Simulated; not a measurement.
# Zn2GaCdS3Li, a composed functional: a self-consistent calculation at fixed positions

Program: an electronic-structure code (development build), plane waves with its own PAW datasets. The cell is a crystal's, with a point defect. It was generated, and needn't be a real material.

## Input

Lengths are in Å, energies in eV and positions fractional. Keys for the starting density, mixing and convergence are left out.

```yaml
crystal:
  lattice:
    - [0.029043, 5.470308, 0.013945]
    - [5.38653, 0.029043, -0.021967]
    - [2.729471, 2.73591, -5.384088]
  atoms:
    - { symbol: Zn, position: [0.745631, 0.249427, 0.522775] }
    - { symbol: Zn, position: [0.226537, 0.804224, 0.535201] }
    - { symbol: Ga, position: [0.958197, 0.996965, 0.988988] }
    - { symbol: Cd, position: [0.479721, 0.445287, 0.064304] }
    - { symbol: S, position: [0.664937, 0.599332, 0.272853] }
    - { symbol: S, position: [0.402037, 0.89792, 0.747596] }
    - { symbol: Li, position: [0.107538, 0.075169, 0.247068] }
    - { symbol: S, position: [0.888114, 0.392786, 0.746086] }
kpoints:
  mp_grid: { grid: [4, 4, 4], shift: [0.5, 0.5, 0.5] }
magnetization:
  spin_polarized: false
scf:
  occupations: { method: fermi_dirac }
  lower_state_search: "off"
hamiltonian:
  pseudopotentials: { kind: paw }
  xc: { exchange: b88, correlation: lda }
basis:
  ecutwfc: 420
```

## Result

- Free energy: -21852.7638 eV per cell, -2731.5955 eV per atom (its zero depends on the PAW datasets)
- Energy extrapolated to zero smearing: -21852.7260 eV per cell
- Valence electrons: 78
- k-points at the start of the run: 32
- Spin: not polarised

Electrons near each atom are the smooth valence density's integral over a sphere (radii in Å: Zn 1.40, Ga 1.40, Cd 1.40, S 1.32, Li 1.40). The spheres may overlap, only waves up to 11 Å⁻¹ are summed, and the values aren't ionic charges.

| Atom | Electrons |
|---|---|
| Zn 1 | 11.72 |
| Zn 2 | 11.37 |
| Ga 3 | 12.30 |
| Cd 4 | 18.88 |
| S 5 | 5.61 |
| S 6 | 5.55 |
| Li 7 | 3.14 |
| S 8 | 5.55 |

Long-wave Fourier components of the smooth valence density, as its integral over the cell times exp(-iG·r), in electrons:

| h k l | d, Å | Re | Im |
|---|---|---|---|
| 0 0 1 | 5.380 | 5.78 | -0.11 |
| 1 0 0 | 4.886 | -5.51 | 3.33 |
| 1 0 1 | 4.866 | -3.93 | 7.75 |
| 0 1 1 | 4.832 | -7.75 | 4.52 |
| 0 1 0 | 4.801 | -2.71 | -4.74 |
| 1 1 1 | 3.859 | 8.66 | 7.63 |
| 1 -1 0 | 3.817 | 5.35 | -7.47 |
| 1 1 2 | 3.139 | 38.4 | 1.80 |
| 1 1 0 | 3.132 | 37.4 | -2.90 |
| 1 -1 -1 | 3.127 | 39.1 | 21.7 |
| 1 -1 1 | 3.100 | 35.0 | -13.9 |
| 1 0 -1 | 3.006 | -4.96 | -5.58 |
| 0 1 2 | 2.997 | 0.46 | 4.07 |
| 1 0 2 | 2.992 | -2.82 | 10.2 |

This state isn't known to be the ground state.
